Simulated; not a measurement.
# Ru3LuB2, a composed functional: a self-consistent calculation at fixed positions

Program: an electronic-structure code (development build), plane waves with its own PAW datasets. The cell is strained, with displaced atoms. It was generated, and needn't be a real material.

## Input

Lengths are in Å, energies in eV and positions fractional. Keys for the starting density, mixing and convergence are left out.

```yaml
crystal:
  lattice:
    - [2.735002, 4.8164, 0.025505]
    - [-2.793778, 4.850335, 0.01856]
    - [0.003851, 0.014107, 3.038914]
  atoms:
    - { symbol: Ru, position: [0.506545, 0.486951, 0.469434] }
    - { symbol: Ru, position: [0.518794, 0.994131, 0.42485] }
    - { symbol: Ru, position: [0.998883, 0.584222, 0.51639] }
    - { symbol: Lu, position: [0.039927, 0.95543, 0.074434] }
    - { symbol: B, position: [0.345367, 0.341611, 0.017858] }
    - { symbol: B, position: [0.690635, 0.670326, 0.021624] }
kpoints:
  mp_grid: { grid: [3, 2, 4], shift: [0, 0, 0] }
magnetization:
  spin_polarized: false
scf:
  occupations: { method: fermi_dirac }
hamiltonian:
  pseudopotentials: { kind: paw }
  xc:
    exchange: pbe
    correlation: pbe
    exx: { coeff: 0.226, omega: 0.253 }
basis:
  ecutwfc: 420
```

## Result

The hybrid ran on the mesh above. Its free energy and density were then corrected to a 4×4×6 mesh, by adding the change that a PBE run showed between the two meshes.

- Free energy: -32686.3553 eV per cell, -5447.7259 eV per atom (its zero depends on the PAW datasets)
- Valence electrons: 79
- k-points at the start of the run: 14
- Spin: not polarised

Electrons near each atom are the smooth valence density's integral over a sphere (radii in Å: Ru 1.40, Lu 1.40, B 1.15). The spheres may overlap, only waves up to 11 Å⁻¹ are summed, and the values aren't ionic charges.

| Atom | Electrons |
|---|---|
| Ru 1 | 15.52 |
| Ru 2 | 15.59 |
| Ru 3 | 15.69 |
| Lu 4 | 23.05 |
| B 5 | 3.14 |
| B 6 | 3.15 |

Long-wave Fourier components of the smooth valence density, as its integral over the cell times exp(-iG·r), in electrons:

| h k l | d, Å | Re | Im |
|---|---|---|---|
| 1 1 0 | 4.833 | 7.57 | 9.11 |
| 0 1 0 | 4.824 | 6.81 | 12.0 |
| 1 0 0 | 4.774 | 5.43 | -2.86 |
| 0 0 1 | 3.039 | -9.75 | -13.6 |
| 1 2 0 | 2.799 | 4.40 | -3.97 |
| 2 1 0 | 2.769 | 10.1 | -1.60 |
| 1 -1 0 | 2.764 | 8.65 | -12.8 |
| 1 1 1 | 2.583 | 19.4 | -9.96 |
| 0 1 1 | 2.574 | 21.7 | -9.47 |
| 1 0 1 | 2.571 | 18.4 | -5.06 |
| 0 1 -1 | 2.569 | 18.5 | 9.60 |
| 1 1 -1 | 2.562 | 18.9 | 0.94 |
| 1 0 -1 | 2.556 | 20.7 | -4.06 |
| 2 2 0 | 2.417 | 32.9 | -5.92 |

This state isn't known to be the ground state.
